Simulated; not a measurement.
# Sb4Eu4Ag4, r2SCAN: a self-consistent calculation at fixed positions

Program: an electronic-structure code (development build), plane waves with its own PAW datasets. The cell matches entry 7209336 of the Crystallography Open Database, at 1.038 times its volume per atom.

## Input

Lengths are in Å, energies in eV and positions fractional. Keys for the starting density, mixing and convergence are left out.

```yaml
crystal:
  lattice:
    - [4.81474858, 0.0, 8.38707939]
    - [-2.40737429, 4.16969378, 0.0]
    - [4.81474858, 0.0, -8.38707939]
  atoms:
    - { symbol: Sb, position: [0.29165, 0.6667, 0.04165] }
    - { symbol: Sb, position: [0.79165, 0.6667, 0.54165] }
    - { symbol: Sb, position: [0.2083, 0.3333, 0.4583] }
    - { symbol: Sb, position: [0.7083, 0.3333, 0.9583] }
    - { symbol: Eu, position: [0.0, 0.0, 0.0] }
    - { symbol: Eu, position: [0.5, 0.0, 0.5] }
    - { symbol: Eu, position: [0.25, 0.0, 0.75] }
    - { symbol: Eu, position: [0.75, 0.0, 0.25] }
    - { symbol: Ag, position: [0.04165, 0.6667, 0.29165] }
    - { symbol: Ag, position: [0.54165, 0.6667, 0.79165] }
    - { symbol: Ag, position: [0.4583, 0.3333, 0.2083] }
    - { symbol: Ag, position: [0.9583, 0.3333, 0.7083] }
kpoints:
  mp_grid: { grid: [3, 4, 3], shift: [0.0, 0.0, 0.0] }
magnetization:
  spin_polarized: true
scf:
  occupations: { method: fermi_dirac, width: 0.0115 }
hamiltonian:
  pseudopotentials: { kind: paw }
  xc: r2scan
basis:
  ecutwfc: 500
```

## Result

- Free energy: -91543.2966 eV per cell, -7628.6081 eV per atom (its zero depends on the PAW datasets)
- Energy extrapolated to zero smearing: -91543.2963 eV per cell
- Valence electrons: 204
- k-points at the start of the run: 14
- Spin: collinear

Electrons near each atom are the smooth valence density's integral over a sphere (radii in Å: Sb 1.40, Eu 1.40, Ag 1.40). The spheres may overlap, only waves up to 11 Å⁻¹ are summed, and the values aren't ionic charges. The spin moments are the program's own, from other spheres that don't overlap.

| Atom | Electrons | Spin moment, μB |
|---|---|---|
| Sb 1 | 13.22 | -0.05 |
| Sb 2 | 13.22 | -0.05 |
| Sb 3 | 13.22 | -0.05 |
| Sb 4 | 13.22 | -0.05 |
| Eu 5 | 14.76 | 6.93 |
| Eu 6 | 14.76 | 6.93 |
| Eu 7 | 14.76 | 6.93 |
| Eu 8 | 14.76 | 6.93 |
| Ag 9 | 18.11 | -0.01 |
| Ag 10 | 18.11 | -0.01 |
| Ag 11 | 18.11 | -0.01 |
| Ag 12 | 18.11 | -0.01 |

Long-wave Fourier components of the smooth valence density, as its integral over the cell times exp(-iG·r), in electrons:

| h k l | d, Å | Re | Im |
|---|---|---|---|
| 2 0 -2 | 4.194 | -56.6 | 0.00 |
| 1 0 1 | 4.170 | -3.99 | -0.02 |
| 1 -1 1 | 4.170 | -3.99 | -0.02 |
| 0 1 0 | 4.170 | -3.96 | 0.00 |
| 0 0 2 | 3.734 | -13.7 | 0.00 |
| 0 1 -2 | 3.734 | 13.7 | 0.00 |
| 2 0 0 | 3.734 | 13.7 | 0.00 |
| 2 -1 0 | 3.734 | -13.7 | 0.00 |
| 1 1 -1 | 3.734 | -13.7 | 0.00 |
| 1 -1 -1 | 3.734 | 13.7 | 0.00 |
| 1 0 -3 | 2.957 | 81.1 | -0.01 |
| 1 1 -3 | 2.957 | 81.1 | -0.01 |
| 3 0 -1 | 2.957 | 81.1 | 0.01 |
| 3 -1 -1 | 2.957 | 81.1 | 0.01 |

This state isn't known to be the ground state.
